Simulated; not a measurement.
# AuP2O6, r2SCAN0: a self-consistent calculation at fixed positions

Program: an electronic-structure code (development build), plane waves with its own PAW datasets. The cell is a known structure type with other elements put in, at an estimated volume. It was generated, and needn't be a real material.

## Input

Lengths are in Å, energies in eV and positions fractional. Keys for the starting density, mixing and convergence are left out.

```yaml
crystal:
  lattice:
    - [4.565869, 0.0, 0.0]
    - [-2.282935, 3.954162, 0.0]
    - [0.0, 0.0, 4.693049]
  atoms:
    - { symbol: Au, position: [0.0, 0.0, 0.0] }
    - { symbol: P, position: [0.3333, 0.6667, 0.5] }
    - { symbol: P, position: [0.6667, 0.3333, 0.5] }
    - { symbol: O, position: [0.38, 0.0, 0.2955] }
    - { symbol: O, position: [0.0, 0.38, 0.2955] }
    - { symbol: O, position: [0.62, 0.62, 0.2955] }
    - { symbol: O, position: [0.0, 0.62, 0.7045] }
    - { symbol: O, position: [0.62, 0.0, 0.7045] }
    - { symbol: O, position: [0.38, 0.38, 0.7045] }
kpoints:
  mp_grid: { grid: [3, 3, 3], shift: [0, 0, 0] }
magnetization:
  spin_polarized: false
scf:
  occupations: { method: gaussian, width: 0.0236 }
hamiltonian:
  pseudopotentials: { kind: paw }
  xc: r2scan0
basis:
  ecutwfc: 500
```

## Result

The hybrid ran on the mesh above. Its free energy and density were then corrected to a 5×5×4 mesh, by adding the change that an r2SCAN run showed between the two meshes.

- Free energy: -18084.3459 eV per cell, -2009.3718 eV per atom (its zero depends on the PAW datasets)
- Valence electrons: 65
- k-points at the start of the run: 10
- Spin: not polarised

Electrons near each atom are the smooth valence density's integral over a sphere (radii in Å: Au 1.40, P 1.39, O 0.95). The spheres may overlap, only waves up to 11 Å⁻¹ are summed, and the values aren't ionic charges.

| Atom | Electrons |
|---|---|
| Au 1 | 17.75 |
| P 2 | 8.42 |
| P 3 | 8.42 |
| O 4 | 5.95 |
| O 5 | 5.95 |
| O 6 | 5.94 |
| O 7 | 5.95 |
| O 8 | 5.95 |
| O 9 | 5.94 |

Long-wave Fourier components of the smooth valence density, as its integral over the cell times exp(-iG·r), in electrons:

| h k l | d, Å | Re | Im |
|---|---|---|---|
| 0 0 1 | 4.693 | 0.39 | 0.00 |
| 0 1 0 | 3.954 | 7.09 | 0.00 |
| 1 0 0 | 3.954 | 7.09 | 0.00 |
| 1 -1 0 | 3.954 | 7.04 | 0.00 |
| 0 1 1 | 3.024 | 14.4 | 0.00 |
| 0 1 -1 | 3.024 | 14.4 | 0.00 |
| 1 0 1 | 3.024 | 14.4 | 0.00 |
| 1 0 -1 | 3.024 | 14.4 | 0.00 |
| 1 -1 1 | 3.024 | 14.4 | 0.00 |
| 1 -1 -1 | 3.024 | 14.4 | 0.00 |
| 0 0 2 | 2.346 | -7.83 | 0.00 |
| 1 1 0 | 2.283 | -0.03 | 0.00 |
| 1 -2 0 | 2.283 | -0.04 | 0.00 |
| 2 -1 0 | 2.283 | -0.04 | 0.00 |

This state isn't known to be the ground state.
